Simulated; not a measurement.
# Ti4Mg4, r2SCAN: a self-consistent calculation at fixed positions

Program: an electronic-structure code (development build), plane waves with its own PAW datasets. The cell is disordered. It was generated, and needn't be a real material.

## Input

Lengths are in Å, energies in eV and positions fractional. Keys for the starting density, mixing and convergence are left out.

```yaml
crystal:
  lattice:
    - [6.151403, -0.548139, -0.266174]
    - [1.605094, 5.290789, 0.238609]
    - [-0.3917, 0.501326, 4.000718]
  atoms:
    - { symbol: Ti, position: [0.036724, 0.518468, 0.191846] }
    - { symbol: Ti, position: [0.405793, 0.478916, 0.644537] }
    - { symbol: Ti, position: [0.612608, 0.085248, 0.11132] }
    - { symbol: Ti, position: [0.846661, 0.247605, 0.611553] }
    - { symbol: Mg, position: [0.85042, 0.767276, 0.610272] }
    - { symbol: Mg, position: [0.305485, 0.928052, 0.762903] }
    - { symbol: Mg, position: [0.606636, 0.617968, 0.165872] }
    - { symbol: Mg, position: [0.07674, 0.037022, 0.193506] }
kpoints:
  mp_grid: { grid: [3, 4, 5], shift: [0.5, 0.0, 0.0] }
magnetization:
  spin_polarized: false
scf:
  occupations: { method: fermi_dirac }
  lower_state_search: "off"
hamiltonian:
  pseudopotentials: { kind: paw }
  xc: r2scan
basis:
  ecutwfc: 500
```

## Result

- Free energy: -17715.0888 eV per cell, -2214.3861 eV per atom (its zero depends on the PAW datasets)
- Energy extrapolated to zero smearing: -17714.9465 eV per cell
- Valence electrons: 88
- k-points at the start of the run: 31
- Spin: not polarised

Electrons near each atom are the smooth valence density's integral over a sphere (radii in Å: Ti 1.40, Mg 1.40). The spheres may overlap, only waves up to 11 Å⁻¹ are summed, and the values aren't ionic charges.

| Atom | Electrons |
|---|---|
| Ti 1 | 10.96 |
| Ti 2 | 10.92 |
| Ti 3 | 11.01 |
| Ti 4 | 11.14 |
| Mg 5 | 9.49 |
| Mg 6 | 9.37 |
| Mg 7 | 9.61 |
| Mg 8 | 9.45 |

Long-wave Fourier components of the smooth valence density, as its integral over the cell times exp(-iG·r), in electrons:

| h k l | d, Å | Re | Im |
|---|---|---|---|
| 1 0 0 | 5.953 | 2.68 | 7.45 |
| 0 1 0 | 5.343 | -0.31 | 0.97 |
| 1 1 0 | 4.517 | 5.32 | -3.28 |
| 0 0 1 | 3.948 | -1.06 | -2.62 |
| 1 0 -1 | 3.606 | -10.8 | 3.66 |
| 1 -1 0 | 3.592 | 0.56 | 0.36 |
| 0 1 1 | 3.466 | 5.94 | 2.56 |
| 1 0 1 | 3.045 | -0.68 | -9.06 |
| 1 -1 -1 | 3.012 | -9.03 | -0.88 |
| 1 1 1 | 2.979 | -6.47 | 4.18 |
| 2 0 0 | 2.977 | 5.78 | 1.70 |
| 1 1 -1 | 2.966 | -4.63 | -10.4 |
| 0 1 -1 | 2.947 | 7.33 | -1.73 |
| 2 1 0 | 2.894 | -11.5 | -7.07 |

This state isn't known to be the ground state.
